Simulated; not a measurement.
# F9Si6, a composed functional: a self-consistent calculation at fixed positions

Program: an electronic-structure code (development build), plane waves with its own PAW datasets. The cell is a known structure type with other elements put in, then strained and with its atoms displaced. It was generated, and needn't be a real material.

## Input

Lengths are in Å, energies in eV and positions fractional. Keys for the starting density, mixing and convergence are left out.

```yaml
crystal:
  lattice:
    - [2.500219, 4.495408, -0.007753]
    - [-2.620558, 4.564886, 0.001595]
    - [-0.017981, -0.006838, 10.227755]
  atoms:
    - { symbol: F, position: [0.603465, 0.545982, 0.123938] }
    - { symbol: F, position: [0.853159, 0.606053, 0.458829] }
    - { symbol: F, position: [0.545199, 0.880581, 0.796752] }
    - { symbol: F, position: [0.160637, 0.460802, 0.862812] }
    - { symbol: F, position: [0.452796, 0.367134, 0.538702] }
    - { symbol: F, position: [0.415029, 0.143525, 0.207665] }
    - { symbol: F, position: [0.163837, 0.833035, 0.328506] }
    - { symbol: F, position: [0.990373, 0.165662, 0.670504] }
    - { symbol: F, position: [0.856387, 0.971883, 0.998554] }
    - { symbol: Si, position: [0.39614, 0.856068, 0.224641] }
    - { symbol: Si, position: [0.799707, 0.371828, 0.547076] }
    - { symbol: Si, position: [0.81475, 0.764521, 0.879639] }
    - { symbol: Si, position: [0.243548, 0.173769, 0.774388] }
    - { symbol: Si, position: [0.161849, 0.593464, 0.449686] }
    - { symbol: Si, position: [0.608279, 0.221848, 0.110349] }
kpoints:
  mp_grid: { grid: [4, 4, 2], shift: [0.5, 0.0, 0.5] }
magnetization:
  spin_polarized: false
scf:
  occupations: { method: fermi_dirac }
  lower_state_search: "off"
hamiltonian:
  pseudopotentials: { kind: paw }
  xc: { exchange: r2scan, correlation: pbesol }
basis:
  ecutwfc: 500
```

## Result

- Free energy: -11121.0192 eV per cell, -741.4013 eV per atom (its zero depends on the PAW datasets)
- Energy extrapolated to zero smearing: -11120.8452 eV per cell
- Valence electrons: 87
- k-points at the start of the run: 16
- Spin: not polarised

Electrons near each atom are the smooth valence density's integral over a sphere (radii in Å: F 0.96, Si 1.40). The spheres may overlap, only waves up to 11 Å⁻¹ are summed, and the values aren't ionic charges.

| Atom | Electrons |
|---|---|
| F 1 | 6.88 |
| F 2 | 7.00 |
| F 3 | 7.10 |
| F 4 | 6.96 |
| F 5 | 6.91 |
| F 6 | 7.01 |
| F 7 | 6.91 |
| F 8 | 6.96 |
| F 9 | 6.90 |
| Si 10 | 5.89 |
| Si 11 | 5.49 |
| Si 12 | 6.71 |
| Si 13 | 6.55 |
| Si 14 | 6.08 |
| Si 15 | 5.65 |

Long-wave Fourier components of the smooth valence density, as its integral over the cell times exp(-iG·r), in electrons:

| h k l | d, Å | Re | Im |
|---|---|---|---|
| 0 0 1 | 10.228 | -0.17 | 0.35 |
| 0 0 2 | 5.114 | -0.92 | 0.49 |
| 1 1 0 | 4.529 | -4.28 | 3.02 |
| 0 1 0 | 4.509 | -0.61 | -0.67 |
| 1 0 0 | 4.406 | -2.25 | 0.24 |
| 1 1 -1 | 4.143 | -4.80 | 12.9 |
| 1 1 1 | 4.139 | -2.17 | -4.73 |
| 0 1 1 | 4.130 | 15.5 | 2.44 |
| 0 1 -1 | 4.122 | 2.68 | 2.08 |
| 1 0 -1 | 4.052 | -3.09 | -3.72 |
| 1 0 1 | 4.041 | -7.00 | 12.7 |
| 0 0 3 | 3.409 | -12.3 | -0.80 |
| 1 1 -2 | 3.393 | 14.4 | 24.2 |
| 1 1 2 | 3.388 | -1.64 | 0.97 |

This state isn't known to be the ground state.
